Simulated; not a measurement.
# K2NiO2, r2SCAN: a self-consistent calculation at fixed positions

Program: an electronic-structure code (development build), plane waves with its own PAW datasets. The cell is strained, with displaced atoms. It was generated, and needn't be a real material.

## Input

Lengths are in Å, energies in eV and positions fractional. Keys for the starting density, mixing and convergence are left out.

```yaml
crystal:
  lattice:
    - [-0.034211, 3.965382, -0.018969]
    - [4.00291, -0.034211, 0.014019]
    - [1.961583, 1.996389, -6.511594]
  atoms:
    - { symbol: K, position: [0.666528, 0.662423, 0.687166] }
    - { symbol: K, position: [0.347577, 0.344654, 0.318166] }
    - { symbol: Ni, position: [0.982842, 0.007248, 0.008113] }
    - { symbol: O, position: [0.861149, 0.862958, 0.260279] }
    - { symbol: O, position: [0.130148, 0.121451, 0.738571] }
kpoints:
  mp_grid: { grid: [5, 5, 3], shift: [0.0, 0.0, 0.0] }
magnetization:
  spin_polarized: true
scf:
  occupations: { method: fermi_dirac }
hamiltonian:
  pseudopotentials: { kind: paw }
  xc: r2scan
basis:
  ecutwfc: 500
```

## Result

- Free energy: -10068.7476 eV per cell, -2013.7495 eV per atom (its zero depends on the PAW datasets)
- Energy extrapolated to zero smearing: -10068.7475 eV per cell
- Valence electrons: 48
- k-points at the start of the run: 38
- Spin: collinear
- Total spin moment of the cell: about 2.0 μB

Electrons near each atom are the smooth valence density's integral over a sphere (radii in Å: K 1.40, Ni 1.38, O 0.95). The spheres may overlap, only waves up to 11 Å⁻¹ are summed, and the values aren't ionic charges. The spin moments are the program's own, from other spheres that don't overlap.

| Atom | Electrons | Spin moment, μB |
|---|---|---|
| K 1 | 7.85 | 0.00 |
| K 2 | 7.85 | 0.00 |
| Ni 3 | 18.58 | 1.27 |
| O 4 | 5.71 | 0.29 |
| O 5 | 5.62 | 0.29 |

Long-wave Fourier components of the smooth valence density, as its integral over the cell times exp(-iG·r), in electrons:

| h k l | d, Å | Re | Im |
|---|---|---|---|
| 0 0 1 | 6.509 | 9.81 | -0.72 |
| 0 1 0 | 3.833 | 15.4 | -0.20 |
| 0 1 1 | 3.818 | 15.0 | -0.80 |
| 1 0 1 | 3.803 | 15.3 | 1.49 |
| 1 0 0 | 3.783 | 15.0 | 2.06 |
| 0 0 2 | 3.254 | -3.01 | -1.28 |
| 0 1 -1 | 2.952 | 16.3 | -0.30 |
| 1 0 2 | 2.941 | 16.3 | -0.91 |
| 0 1 2 | 2.932 | 15.9 | -2.90 |
| 1 0 -1 | 2.913 | 15.8 | 1.67 |
| 1 -1 0 | 2.841 | 31.2 | 1.59 |
| 1 1 1 | 2.793 | 30.9 | 0.06 |
| 1 -1 1 | 2.615 | 8.56 | 1.41 |
| 1 -1 -1 | 2.593 | 7.74 | 2.58 |

This state isn't known to be the ground state.
